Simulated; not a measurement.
# Cu2La2Sb3, PBE +U: a self-consistent calculation at fixed positions

Program: an electronic-structure code (development build), plane waves with its own PAW datasets. The cell is a crystal's, with a point defect. It was generated, and needn't be a real material.

## Input

Lengths are in Å, energies in eV and positions fractional. Keys for the starting density, mixing and convergence are left out.

```yaml
crystal:
  lattice:
    - [4.103223, 0.017855, 0.078963]
    - [0.017855, 4.062026, 0.072624]
    - [0.195406, 0.179718, 10.256414]
  atoms:
    - { symbol: Cu, position: [0.796938, 0.23612, 5.0e-05] }
    - { symbol: Cu, position: [0.234375, 0.7316, 0.003351] }
    - { symbol: La, position: [0.266187, 0.148086, 0.761778] }
    - { symbol: La, position: [0.754566, 0.772186, 0.23173] }
    - { symbol: Sb, position: [0.264591, 0.174447, 0.33248] }
    - { symbol: Sb, position: [0.744029, 0.22307, 0.496204] }
    - { symbol: Sb, position: [0.293714, 0.740416, 0.481429] }
kpoints:
  mp_grid: { grid: [5, 5, 2], shift: [0.0, 0.0, 0.5] }
magnetization:
  spin_polarized: false
scf:
  occupations: { method: fermi_dirac }
  lower_state_search: "off"
hamiltonian:
  pseudopotentials: { kind: paw }
  xc: pbe
  hubbard:
    projectors: all-electron-ortho-atomic
    sites: [{ species: Cu, l: d, u_eff: 4.3 }]
basis:
  ecutwfc: 420
```

## Result

- Free energy: -45197.1010 eV per cell, -6456.7287 eV per atom (its zero depends on the PAW datasets)
- Energy extrapolated to zero smearing: -45197.0040 eV per cell
- Valence electrons: 105
- k-points at the start of the run: 25
- Spin: not polarised

Electrons near each atom are the smooth valence density's integral over a sphere (radii in Å: Cu 1.40, La 1.40, Sb 1.40). The spheres may overlap, only waves up to 11 Å⁻¹ are summed, and the values aren't ionic charges.

| Atom | Electrons |
|---|---|
| Cu 1 | 18.29 |
| Cu 2 | 18.30 |
| La 3 | 8.17 |
| La 4 | 8.48 |
| Sb 5 | 13.87 |
| Sb 6 | 13.49 |
| Sb 7 | 13.70 |

Eigenvalues of the Hubbard occupation matrices (for one spin):

- Cu 1 3d: 0.98 0.98 0.98 0.98 0.99
- Cu 2 3d: 0.98 0.98 0.98 0.99 0.99

Long-wave Fourier components of the smooth valence density, as its integral over the cell times exp(-iG·r), in electrons:

| h k l | d, Å | Re | Im |
|---|---|---|---|
| 0 0 1 | 10.246 | 3.66 | -14.7 |
| 0 0 2 | 5.123 | 37.6 | 12.6 |
| 1 0 0 | 4.101 | 1.50 | -11.0 |
| 0 1 0 | 4.060 | 10.2 | -8.40 |
| 1 0 1 | 3.858 | 10.8 | 4.83 |
| 0 1 1 | 3.821 | -0.49 | 3.17 |
| 1 0 -1 | 3.758 | 9.27 | 3.85 |
| 0 1 -1 | 3.730 | -6.59 | 6.45 |
| 0 0 3 | 3.415 | 19.1 | -4.81 |
| 1 0 2 | 3.263 | 14.5 | 3.24 |
| 0 1 2 | 3.238 | 2.65 | 7.21 |
| 1 0 -2 | 3.144 | -6.58 | 6.14 |
| 0 1 -2 | 3.129 | -11.9 | -0.61 |
| 1 1 0 | 2.896 | 29.9 | -4.57 |

This state isn't known to be the ground state.
